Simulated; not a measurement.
# Au7Sn2Cs4, PBE: a self-consistent calculation at fixed positions

Program: an electronic-structure code (development build), plane waves with its own PAW datasets. The cell is strained, with displaced atoms. It was generated, and needn't be a real material.

## Input

Lengths are in Å, energies in eV and positions fractional. Keys for the starting density, mixing and convergence are left out.

```yaml
crystal:
  lattice:
    - [6.804933, 0.013142, -0.004606]
    - [-3.391085, 5.898428, 0.037026]
    - [-3.40523, 2.018844, 9.663937]
  atoms:
    - { symbol: Au, position: [0.719089, 0.212021, 0.746228] }
    - { symbol: Au, position: [0.808415, 0.785931, 0.774322] }
    - { symbol: Au, position: [0.203633, 0.239556, 0.785339] }
    - { symbol: Au, position: [0.219147, 0.75477, 0.244955] }
    - { symbol: Au, position: [0.720614, 0.714606, 0.235436] }
    - { symbol: Au, position: [0.190876, 0.177397, 0.220625] }
    - { symbol: Au, position: [0.974559, 0.974988, 0.008567] }
    - { symbol: Sn, position: [0.433957, 0.575287, 0.374473] }
    - { symbol: Sn, position: [0.531154, 0.439223, 0.647831] }
    - { symbol: Cs, position: [0.20206, 0.809606, 0.580291] }
    - { symbol: Cs, position: [0.837319, 0.164628, 0.462569] }
    - { symbol: Cs, position: [0.293379, 0.619038, 0.967524] }
    - { symbol: Cs, position: [0.64269, 0.293018, 0.046659] }
kpoints:
  mp_grid: { grid: [3, 3, 2], shift: [0.0, 0.0, 0.5] }
magnetization:
  spin_polarized: false
scf:
  occupations: { method: fermi_dirac }
  lower_state_search: "off"
hamiltonian:
  pseudopotentials: { kind: paw }
  xc: pbe
basis:
  ecutwfc: 420
```

## Result

- Free energy: -126777.4057 eV per cell, -9752.1081 eV per atom (its zero depends on the PAW datasets)
- Energy extrapolated to zero smearing: -126777.3560 eV per cell
- Valence electrons: 197
- k-points at the start of the run: 9
- Spin: not polarised

Electrons near each atom are the smooth valence density's integral over a sphere (radii in Å: Au 1.40, Sn 1.40, Cs 1.40). The spheres may overlap, only waves up to 11 Å⁻¹ are summed, and the values aren't ionic charges.

| Atom | Electrons |
|---|---|
| Au 1 | 18.01 |
| Au 2 | 17.84 |
| Au 3 | 17.87 |
| Au 4 | 18.08 |
| Au 5 | 17.88 |
| Au 6 | 17.81 |
| Au 7 | 17.82 |
| Sn 8 | 12.86 |
| Sn 9 | 12.76 |
| Cs 10 | 6.70 |
| Cs 11 | 6.70 |
| Cs 12 | 6.72 |
| Cs 13 | 6.70 |

Long-wave Fourier components of the smooth valence density, as its integral over the cell times exp(-iG·r), in electrons:

| h k l | d, Å | Re | Im |
|---|---|---|---|
| 0 0 1 | 9.650 | 13.5 | 1.23 |
| 1 0 0 | 5.792 | 7.06 | -1.23 |
| 1 -1 -1 | 5.776 | 12.0 | -3.28 |
| 0 1 0 | 5.772 | 6.83 | 3.54 |
| 0 1 1 | 5.490 | 54.9 | 0.74 |
| 1 0 -1 | 5.459 | 52.3 | 0.33 |
| 1 -1 0 | 5.439 | 51.7 | 1.27 |
| 0 0 2 | 4.825 | -60.2 | -3.11 |
| 1 0 1 | 4.586 | -5.38 | -0.25 |
| 1 -1 -2 | 4.582 | 1.02 | 4.28 |
| 0 1 -1 | 4.549 | -12.9 | -3.48 |
| 0 1 2 | 4.159 | -0.96 | -4.61 |
| 1 0 -2 | 4.125 | 1.61 | -1.62 |
| 1 -1 1 | 4.113 | 18.6 | -3.69 |

This state isn't known to be the ground state.
